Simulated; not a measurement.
# Al3P2Ho2, PBE: a self-consistent calculation at fixed positions

Program: an electronic-structure code (development build), plane waves with its own PAW datasets. The cell is a known structure type with other elements put in, at an estimated volume. It was generated, and needn't be a real material.

## Input

Lengths are in Å, energies in eV and positions fractional. Keys for the starting density, mixing and convergence are left out.

```yaml
crystal:
  lattice:
    - [0.0, 4.037402, 0.0]
    - [5.073719, -2.018701, 0.0]
    - [1.238347, 0.0, -6.483036]
  atoms:
    - { symbol: Al, position: [0.3058, 0.6116, 0.8655] }
    - { symbol: Al, position: [0.6942, 0.3884, 0.1345] }
    - { symbol: P, position: [0.0933, 0.1866, 0.3609] }
    - { symbol: P, position: [0.9067, 0.8134, 0.6391] }
    - { symbol: Al, position: [0.0, 0.0, 0.0] }
    - { symbol: Ho, position: [0.6195, 0.239, 0.6774] }
    - { symbol: Ho, position: [0.3805, 0.761, 0.3226] }
kpoints:
  mp_grid: { grid: [5, 4, 3], shift: [0.0, 0.0, 0.0] }
magnetization:
  spin_polarized: false
scf:
  occupations: { method: fermi_dirac }
  lower_state_search: "off"
hamiltonian:
  pseudopotentials: { kind: paw }
  xc: pbe
basis:
  ecutwfc: 420
```

## Result

- Free energy: -25762.6686 eV per cell, -3680.3812 eV per atom (its zero depends on the PAW datasets)
- Energy extrapolated to zero smearing: -25762.0313 eV per cell
- Valence electrons: 61
- k-points at the start of the run: 31
- Spin: not polarised

Electrons near each atom are the smooth valence density's integral over a sphere (radii in Å: Al 1.40, P 1.39, Ho 1.40). The spheres may overlap, only waves up to 11 Å⁻¹ are summed, and the values aren't ionic charges.

| Atom | Electrons |
|---|---|
| Al 1 | 2.07 |
| Al 2 | 2.07 |
| P 3 | 4.65 |
| P 4 | 4.65 |
| Al 5 | 2.03 |
| Ho 6 | 19.05 |
| Ho 7 | 19.05 |

Long-wave Fourier components of the smooth valence density, as its integral over the cell times exp(-iG·r), in electrons:

| h k l | d, Å | Re | Im |
|---|---|---|---|
| 0 0 1 | 6.483 | -16.7 | 0.00 |
| 0 1 0 | 4.984 | 4.19 | 0.00 |
| 0 1 1 | 4.367 | 21.6 | 0.00 |
| 1 0 0 | 3.742 | -18.0 | 0.00 |
| 1 -1 0 | 3.742 | -18.0 | 0.00 |
| 0 1 -1 | 3.635 | -25.2 | 0.00 |
| 1 0 1 | 3.345 | -11.3 | 0.00 |
| 1 -1 -1 | 3.345 | -11.3 | 0.00 |
| 0 0 2 | 3.241 | -17.7 | 0.00 |
| 1 0 -1 | 3.146 | 25.2 | 0.00 |
| 1 -1 1 | 3.146 | 25.2 | 0.00 |
| 0 1 2 | 2.985 | -19.5 | 0.00 |
| 1 1 0 | 2.566 | 15.1 | 0.00 |
| 1 -2 0 | 2.566 | 15.1 | 0.00 |

This state isn't known to be the ground state.
